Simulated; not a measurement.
# Pt5I2Al, PBE: a self-consistent calculation at fixed positions

Program: an electronic-structure code (development build), plane waves with its own PAW datasets. The cell is a known structure type with other elements put in, then strained and with its atoms displaced. It was generated, and needn't be a real material.

## Input

Lengths are in Å, energies in eV and positions fractional. Keys for the starting density, mixing and convergence are left out.

```yaml
crystal:
  lattice:
    - [-0.038927, 4.305083, 0.006705]
    - [4.122208, -0.038927, -0.113042]
    - [2.314467, 2.116895, -10.01195]
  atoms:
    - { symbol: Pt, position: [0.979962, 0.984474, 0.977917] }
    - { symbol: I, position: [0.110146, 0.154859, 0.634839] }
    - { symbol: I, position: [0.814071, 0.795524, 0.374526] }
    - { symbol: Pt, position: [0.62788, 0.086346, 0.813739] }
    - { symbol: Pt, position: [0.113356, 0.562283, 0.82527] }
    - { symbol: Pt, position: [0.434426, 0.899541, 0.165299] }
    - { symbol: Pt, position: [0.913496, 0.379856, 0.184192] }
    - { symbol: Al, position: [0.522459, 0.498203, 0.992975] }
kpoints:
  mp_grid: { grid: [4, 5, 2], shift: [0.5, 0.0, 0.5] }
magnetization:
  spin_polarized: false
scf:
  occupations: { method: fermi_dirac }
  lower_state_search: "off"
hamiltonian:
  pseudopotentials: { kind: paw }
  xc: pbe
basis:
  ecutwfc: 420
```

## Result

- Free energy: -78179.1736 eV per cell, -9772.3967 eV per atom (its zero depends on the PAW datasets)
- Energy extrapolated to zero smearing: -78179.1002 eV per cell
- Valence electrons: 127
- k-points at the start of the run: 20
- Spin: not polarised

Electrons near each atom are the smooth valence density's integral over a sphere (radii in Å: Pt 1.40, I 1.40, Al 1.40). The spheres may overlap, only waves up to 11 Å⁻¹ are summed, and the values aren't ionic charges.

| Atom | Electrons |
|---|---|
| Pt 1 | 17.16 |
| I 2 | 15.17 |
| I 3 | 15.04 |
| Pt 4 | 17.13 |
| Pt 5 | 17.07 |
| Pt 6 | 16.86 |
| Pt 7 | 16.85 |
| Al 8 | 2.14 |

Long-wave Fourier components of the smooth valence density, as its integral over the cell times exp(-iG·r), in electrons:

| h k l | d, Å | Re | Im |
|---|---|---|---|
| 0 0 1 | 9.947 | 27.6 | 3.68 |
| 0 0 2 | 4.974 | -22.1 | 3.09 |
| 1 0 0 | 4.209 | 27.1 | 8.00 |
| 1 0 1 | 4.205 | 16.3 | 5.03 |
| 0 1 1 | 4.076 | 21.6 | 3.33 |
| 0 1 0 | 3.989 | 22.6 | -0.13 |
| 1 0 -1 | 3.615 | -11.6 | -6.72 |
| 1 0 2 | 3.607 | -9.02 | 1.68 |
| 0 1 2 | 3.587 | -9.02 | 2.55 |
| 0 1 -1 | 3.415 | -9.28 | -3.65 |
| 0 0 3 | 3.316 | -17.4 | 0.81 |
| 1 -1 0 | 3.003 | -11.1 | 12.8 |
| 1 1 1 | 2.948 | -14.2 | 11.0 |
| 0 1 3 | 2.943 | 27.9 | 3.55 |

This state isn't known to be the ground state.
